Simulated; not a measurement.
# W4Te8, revPBE: a self-consistent calculation at fixed positions

Program: an electronic-structure code (development build), plane waves with its own PAW datasets. The cell is a slab in vacuum. It was generated, and needn't be a real material.

## Input

Lengths are in Å, energies in eV and positions fractional. Keys for the starting density, mixing and convergence are left out.

```yaml
crystal:
  lattice:
    - [6.362917, 0.0, 0.0]
    - [0.00834, -14.685719, 0.0]
    - [0.0, 0.0, 19.43457852]
  atoms:
    - { symbol: W, position: [0.544823, 0.978963, 0.44970268] }
    - { symbol: W, position: [0.452392, 0.475646, 0.45409653] }
    - { symbol: W, position: [0.907487, 0.961315, 0.54829364] }
    - { symbol: W, position: [0.076899, 0.453138, 0.54487989] }
    - { symbol: Te, position: [0.289569, 0.047805, 0.56140029] }
    - { symbol: Te, position: [0.708297, 0.549352, 0.56263523] }
    - { symbol: Te, position: [0.356074, 0.310091, 0.51409762] }
    - { symbol: Te, position: [0.653478, 0.804952, 0.52191004] }
    - { symbol: Te, position: [0.844214, 0.388261, 0.43736477] }
    - { symbol: Te, position: [0.147642, 0.881783, 0.43835272] }
    - { symbol: Te, position: [0.794564, 0.120301, 0.48341137] }
    - { symbol: Te, position: [0.207628, 0.620137, 0.48659926] }
kpoints:
  mp_grid: { grid: [3, 2, 1], shift: [0.0, 0.0, 0.0] }
magnetization:
  spin_polarized: false
scf:
  occupations: { method: fermi_dirac, width: 0.1401 }
  lower_state_search: "off"
hamiltonian:
  pseudopotentials: { kind: paw }
  xc: revpbe
efield:
  axis: 3
  dipole_correction: true
  amplitude: -0.1
basis:
  ecutwfc: 420
```

## Result

- Free energy: -97454.3215 eV per cell, -8121.1935 eV per atom (its zero depends on the PAW datasets)
- Energy extrapolated to zero smearing: -97453.8461 eV per cell
- Valence electrons: 184
- k-points at the start of the run: 4
- Spin: not polarised

Electrons near each atom are the smooth valence density's integral over a sphere (radii in Å: W 1.40, Te 1.40). The spheres may overlap, only waves up to 11 Å⁻¹ are summed, and the values aren't ionic charges.

| Atom | Electrons |
|---|---|
| W 1 | 12.03 |
| W 2 | 12.12 |
| W 3 | 12.09 |
| W 4 | 12.13 |
| Te 5 | 14.04 |
| Te 6 | 14.05 |
| Te 7 | 14.06 |
| Te 8 | 13.98 |
| Te 9 | 14.07 |
| Te 10 | 14.00 |
| Te 11 | 14.09 |
| Te 12 | 14.07 |

Long-wave Fourier components of the smooth valence density, as its integral over the cell times exp(-iG·r), in electrons:

| h k l | d, Å | Re | Im |
|---|---|---|---|
| 0 0 1 | 19.435 | -174 | 0.39 |
| 0 1 0 | 14.686 | -0.63 | -0.14 |
| 0 1 1 | 11.717 | -0.05 | 0.32 |
| 0 1 -1 | 11.717 | 1.59 | 0.15 |
| 0 0 2 | 9.717 | 145 | -0.76 |
| 0 1 2 | 8.104 | 0.37 | -0.67 |
| 0 1 -2 | 8.104 | -2.65 | -0.32 |
| 0 2 0 | 7.343 | 52.0 | 21.9 |
| 0 2 1 | 6.869 | -36.8 | -15.8 |
| 0 2 -1 | 6.869 | -58.1 | -23.8 |
| 0 0 3 | 6.478 | -105 | 1.11 |
| 1 0 0 | 6.363 | -2.23 | 1.58 |
| 1 0 1 | 6.047 | 2.08 | -0.43 |
| 1 0 -1 | 6.047 | 3.21 | -2.14 |

This state isn't known to be the ground state.
